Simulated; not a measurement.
# Ba2S4, r2SCAN: a self-consistent calculation at fixed positions

Program: an electronic-structure code (development build), plane waves with its own PAW datasets. The cell is a slab in vacuum. It was generated, and needn't be a real material.

## Input

Lengths are in Å, energies in eV and positions fractional. Keys for the starting density, mixing and convergence are left out.

```yaml
crystal:
  lattice:
    - [4.750129, 0.0, 0.0]
    - [2.511136, 4.783044, 0.0]
    - [0.0, 0.0, 16.174826]
  atoms:
    - { symbol: Ba, position: [0.924748, 0.670123, 0.310121] }
    - { symbol: Ba, position: [0.818492, 0.20651, 0.047995] }
    - { symbol: S, position: [0.8031, 0.267562, 0.435399] }
    - { symbol: S, position: [0.390676, 0.15246, 0.204428] }
    - { symbol: S, position: [0.469892, 0.621819, 0.459806] }
    - { symbol: S, position: [0.377132, 0.765589, 0.197141] }
kpoints:
  mp_grid: { grid: [4, 4, 1], shift: [0.0, 0.5, 0.0] }
magnetization:
  spin_polarized: false
scf:
  occupations: { method: cold, width: 0.0561 }
  lower_state_search: "off"
hamiltonian:
  pseudopotentials: { kind: paw }
  xc: r2scan
basis:
  ecutwfc: 500
```

## Result

- Free energy: -15557.2008 eV per cell, -2592.8668 eV per atom (its zero depends on the PAW datasets)
- Energy extrapolated to zero smearing: -15557.2020 eV per cell
- Valence electrons: 44
- k-points at the start of the run: 8
- Spin: not polarised

Electrons near each atom are the smooth valence density's integral over a sphere (radii in Å: Ba 1.40, S 1.32). The spheres may overlap, only waves up to 11 Å⁻¹ are summed, and the values aren't ionic charges.

| Atom | Electrons |
|---|---|
| Ba 1 | 7.36 |
| Ba 2 | 7.25 |
| S 3 | 5.56 |
| S 4 | 5.36 |
| S 5 | 5.54 |
| S 6 | 5.39 |

Long-wave Fourier components of the smooth valence density, as its integral over the cell times exp(-iG·r), in electrons:

| h k l | d, Å | Re | Im |
|---|---|---|---|
| 0 0 1 | 16.175 | -2.09 | -26.6 |
| 0 0 2 | 8.087 | 0.33 | 1.12 |
| 0 0 3 | 5.392 | -2.39 | -4.36 |
| 0 1 0 | 4.783 | -1.99 | -0.84 |
| 0 1 1 | 4.587 | 9.55 | -5.38 |
| 0 1 -1 | 4.587 | 3.82 | -6.13 |
| 1 1 0 | 4.302 | 6.29 | -3.71 |
| 1 0 0 | 4.206 | -1.42 | 4.98 |
| 1 1 1 | 4.158 | -0.63 | 2.67 |
| 1 1 -1 | 4.158 | 0.48 | -0.65 |
| 0 1 2 | 4.117 | -5.79 | -13.9 |
| 0 1 -2 | 4.117 | 2.09 | -2.50 |
| 1 0 1 | 4.070 | 1.09 | 0.26 |
| 1 0 -1 | 4.070 | 0.99 | -1.53 |

This state isn't known to be the ground state.
